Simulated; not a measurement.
# KHoS2, a composed functional: a self-consistent calculation at fixed positions

Program: an electronic-structure code (development build), plane waves with its own PAW datasets. The cell is a known structure type with other elements put in, at an estimated volume. It was generated, and needn't be a real material.

## Input

Lengths are in Å, energies in eV and positions fractional. Keys for the starting density, mixing and convergence are left out.

```yaml
crystal:
  lattice:
    - [3.950407, 0.0, 0.0]
    - [-1.975204, 3.421157, 0.0]
    - [0.0, -2.280768, 7.505286]
  atoms:
    - { symbol: K, position: [0.0, 0.0, 0.0] }
    - { symbol: Ho, position: [0.5, 0.0, 0.5] }
    - { symbol: S, position: [0.23113, 0.46226, 0.69339] }
    - { symbol: S, position: [0.76887, 0.53774, 0.30661] }
kpoints:
  mp_grid: { grid: [5, 6, 3], shift: [0.5, 0.0, 0.5] }
magnetization:
  spin_polarized: false
scf:
  occupations: { method: fermi_dirac }
  lower_state_search: standard
hamiltonian:
  pseudopotentials: { kind: paw }
  xc: { exchange: r2scan, correlation: pbe }
basis:
  ecutwfc: 500
```

## Result

- Free energy: -14688.7936 eV per cell, -3672.1984 eV per atom (its zero depends on the PAW datasets)
- Energy extrapolated to zero smearing: -14688.6219 eV per cell
- Valence electrons: 42
- k-points at the start of the run: 46
- Spin: not polarised

Electrons near each atom are the smooth valence density's integral over a sphere (radii in Å: K 1.40, Ho 1.40, S 1.32). The spheres may overlap, only waves up to 11 Å⁻¹ are summed, and the values aren't ionic charges.

| Atom | Electrons |
|---|---|
| K 1 | 7.85 |
| Ho 2 | 18.84 |
| S 3 | 5.45 |
| S 4 | 5.45 |

Long-wave Fourier components of the smooth valence density, as its integral over the cell times exp(-iG·r), in electrons:

| h k l | d, Å | Re | Im |
|---|---|---|---|
| 0 0 1 | 7.505 | -15.0 | 0.00 |
| 0 0 2 | 3.753 | 15.6 | 0.00 |
| 1 0 0 | 3.382 | -8.11 | 0.00 |
| 1 -1 0 | 3.382 | -8.10 | 0.00 |
| 0 1 -1 | 3.382 | -8.11 | 0.00 |
| 1 0 -1 | 3.273 | 13.6 | 0.00 |
| 1 -1 1 | 3.273 | 13.6 | 0.00 |
| 0 1 0 | 3.273 | 13.6 | 0.00 |
| 1 0 1 | 2.924 | 22.8 | 0.00 |
| 1 -1 -1 | 2.924 | 22.8 | 0.00 |
| 0 1 -2 | 2.924 | 22.8 | 0.00 |
| 1 0 -2 | 2.724 | -5.48 | 0.00 |
| 1 -1 2 | 2.724 | -5.49 | 0.00 |
| 0 1 1 | 2.724 | -5.48 | 0.00 |

This state isn't known to be the ground state.
